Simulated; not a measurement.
# Sm3In3Mg3, r2SCAN +U: a self-consistent calculation at fixed positions

Program: an electronic-structure code (development build), plane waves with its own PAW datasets. The cell is strained, with displaced atoms. It was generated, and needn't be a real material.

## Input

Lengths are in Å, energies in eV and positions fractional. Keys for the starting density, mixing and convergence are left out.

```yaml
crystal:
  lattice:
    - [3.92635, 6.83765, -0.027676]
    - [-3.7943, 6.761411, 0.066945]
    - [-0.058453, 0.014006, 4.715109]
  atoms:
    - { symbol: Sm, position: [0.548831, 0.421008, 0.991055] }
    - { symbol: Sm, position: [0.421221, 0.03247, 0.93518] }
    - { symbol: Sm, position: [0.986887, 0.555848, 0.945876] }
    - { symbol: In, position: [0.992573, 0.987215, 0.079911] }
    - { symbol: Mg, position: [0.248866, 0.746076, 0.511499] }
    - { symbol: Mg, position: [0.786263, 0.007668, 0.457598] }
    - { symbol: Mg, position: [0.006197, 0.225474, 0.487968] }
    - { symbol: In, position: [0.332622, 0.30273, 0.480398] }
    - { symbol: In, position: [0.688473, 0.629852, 0.489398] }
kpoints:
  mp_grid: { grid: [3, 3, 4], shift: [0.0, 0.5, 0.5] }
magnetization:
  spin_polarized: false
scf:
  occupations: { method: fermi_dirac }
hamiltonian:
  pseudopotentials: { kind: paw }
  xc: r2scan
  hubbard:
    projectors: all-electron-ortho-atomic
    sites: [{ species: In, l: d, u_eff: 9.77 }]
basis:
  ecutwfc: 500
```

## Result

- Free energy: -47376.0270 eV per cell, -5264.0030 eV per atom (its zero depends on the PAW datasets)
- Energy extrapolated to zero smearing: -47375.7419 eV per cell
- Valence electrons: 117
- k-points at the start of the run: 18
- Spin: not polarised

Electrons near each atom are the smooth valence density's integral over a sphere (radii in Å: Sm 1.40, In 1.40, Mg 1.40). The spheres may overlap, only waves up to 11 Å⁻¹ are summed, and the values aren't ionic charges.

| Atom | Electrons |
|---|---|
| Sm 1 | 13.64 |
| Sm 2 | 13.69 |
| Sm 3 | 13.65 |
| In 4 | 11.66 |
| Mg 5 | 8.88 |
| Mg 6 | 9.04 |
| Mg 7 | 8.98 |
| In 8 | 11.70 |
| In 9 | 11.58 |

Eigenvalues of the Hubbard occupation matrices (for one spin):

- In 4 4d: 1.00 1.00 1.00 1.00 1.00
- In 8 4d: 1.00 1.00 1.00 1.00 1.00
- In 9 4d: 1.00 1.00 1.00 1.00 1.00

Long-wave Fourier components of the smooth valence density, as its integral over the cell times exp(-iG·r), in electrons:

| h k l | d, Å | Re | Im |
|---|---|---|---|
| 1 1 0 | 6.798 | -1.33 | 1.95 |
| 1 0 0 | 6.769 | 1.13 | -0.65 |
| 0 1 0 | 6.656 | -1.46 | -6.53 |
| 0 0 1 | 4.714 | -2.04 | 0.34 |
| 2 1 0 | 3.942 | 8.10 | 1.99 |
| 1 0 -1 | 3.903 | -6.17 | 5.43 |
| 0 1 1 | 3.892 | -2.04 | -6.31 |
| 1 1 1 | 3.885 | 0.94 | -5.79 |
| 1 2 0 | 3.875 | 10.7 | 7.78 |
| 1 1 -1 | 3.863 | -3.91 | 15.0 |
| 1 -1 0 | 3.859 | 11.6 | -8.70 |
| 1 0 1 | 3.835 | 1.64 | -5.50 |
| 0 1 -1 | 3.803 | 1.09 | 4.86 |
| 2 2 0 | 3.399 | 20.7 | 6.73 |

This state isn't known to be the ground state.
